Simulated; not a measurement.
# B8Sb2H2, a composed functional: a self-consistent calculation at fixed positions

Program: an electronic-structure code (development build), plane waves with its own PAW datasets. The cell is a known structure type with other elements put in, at an estimated volume. It was generated, and needn't be a real material.

## Input

Lengths are in Å, energies in eV and positions fractional. Keys for the starting density, mixing and convergence are left out.

```yaml
crystal:
  lattice:
    - [3.538578, 4.568318, 0.0]
    - [3.538578, -4.568318, 0.0]
    - [0.0, 0.0, -3.567431]
  atoms:
    - { symbol: B, position: [0.379, 0.379, 0.5] }
    - { symbol: B, position: [0.621, 0.621, 0.5] }
    - { symbol: Sb, position: [0.1708, 0.1708, 0.0] }
    - { symbol: Sb, position: [0.8292, 0.8292, 0.0] }
    - { symbol: B, position: [0.093, 0.907, 0.5] }
    - { symbol: B, position: [0.907, 0.093, 0.5] }
    - { symbol: B, position: [0.389, 0.079, 0.5] }
    - { symbol: B, position: [0.611, 0.921, 0.5] }
    - { symbol: B, position: [0.079, 0.389, 0.5] }
    - { symbol: B, position: [0.921, 0.611, 0.5] }
    - { symbol: H, position: [0.3021, 0.6979, 0.0] }
    - { symbol: H, position: [0.6979, 0.3021, 0.0] }
kpoints:
  mp_grid: { grid: [3, 3, 5], shift: [0.5, 0.5, 0.0] }
magnetization:
  spin_polarized: false
scf:
  occupations: { method: methfessel_paxton, width: 0.0327 }
  lower_state_search: "off"
hamiltonian:
  pseudopotentials: { kind: paw }
  xc: { exchange: pbe, correlation: vwn5 }
basis:
  ecutwfc: 420
```

## Result

- Free energy: -14380.2554 eV per cell, -1198.3546 eV per atom (its zero depends on the PAW datasets)
- Energy extrapolated to zero smearing: -14380.2549 eV per cell
- Valence electrons: 56
- k-points at the start of the run: 12
- Spin: not polarised

Electrons near each atom are the smooth valence density's integral over a sphere (radii in Å: B 1.15, Sb 1.40, H 0.66). The spheres may overlap, only waves up to 11 Å⁻¹ are summed, and the values aren't ionic charges.

| Atom | Electrons |
|---|---|
| B 1 | 3.31 |
| B 2 | 3.31 |
| Sb 3 | 13.82 |
| Sb 4 | 13.82 |
| B 5 | 3.61 |
| B 6 | 3.61 |
| B 7 | 3.27 |
| B 8 | 3.27 |
| B 9 | 3.27 |
| B 10 | 3.27 |
| H 11 | 0.52 |
| H 12 | 0.52 |

Long-wave Fourier components of the smooth valence density, as its integral over the cell times exp(-iG·r), in electrons:

| h k l | d, Å | Re | Im |
|---|---|---|---|
| 0 1 0 | 5.595 | 12.4 | 0.00 |
| 1 0 0 | 5.595 | 12.4 | 0.00 |
| 1 -1 0 | 4.568 | 24.3 | 0.00 |
| 0 0 1 | 3.567 | 6.86 | 0.00 |
| 1 1 0 | 3.539 | -12.4 | 0.00 |
| 0 1 1 | 3.008 | 7.37 | 0.00 |
| 0 1 -1 | 3.008 | 7.37 | 0.00 |
| 1 0 1 | 3.008 | 7.37 | 0.00 |
| 1 0 -1 | 3.008 | 7.37 | 0.00 |
| 1 -1 1 | 2.812 | 13.9 | 0.00 |
| 1 -1 -1 | 2.812 | 13.9 | 0.00 |
| 1 -2 0 | 2.797 | 6.35 | 0.00 |
| 2 -1 0 | 2.797 | 6.35 | 0.00 |
| 0 2 0 | 2.797 | -7.14 | 0.00 |

This state isn't known to be the ground state.
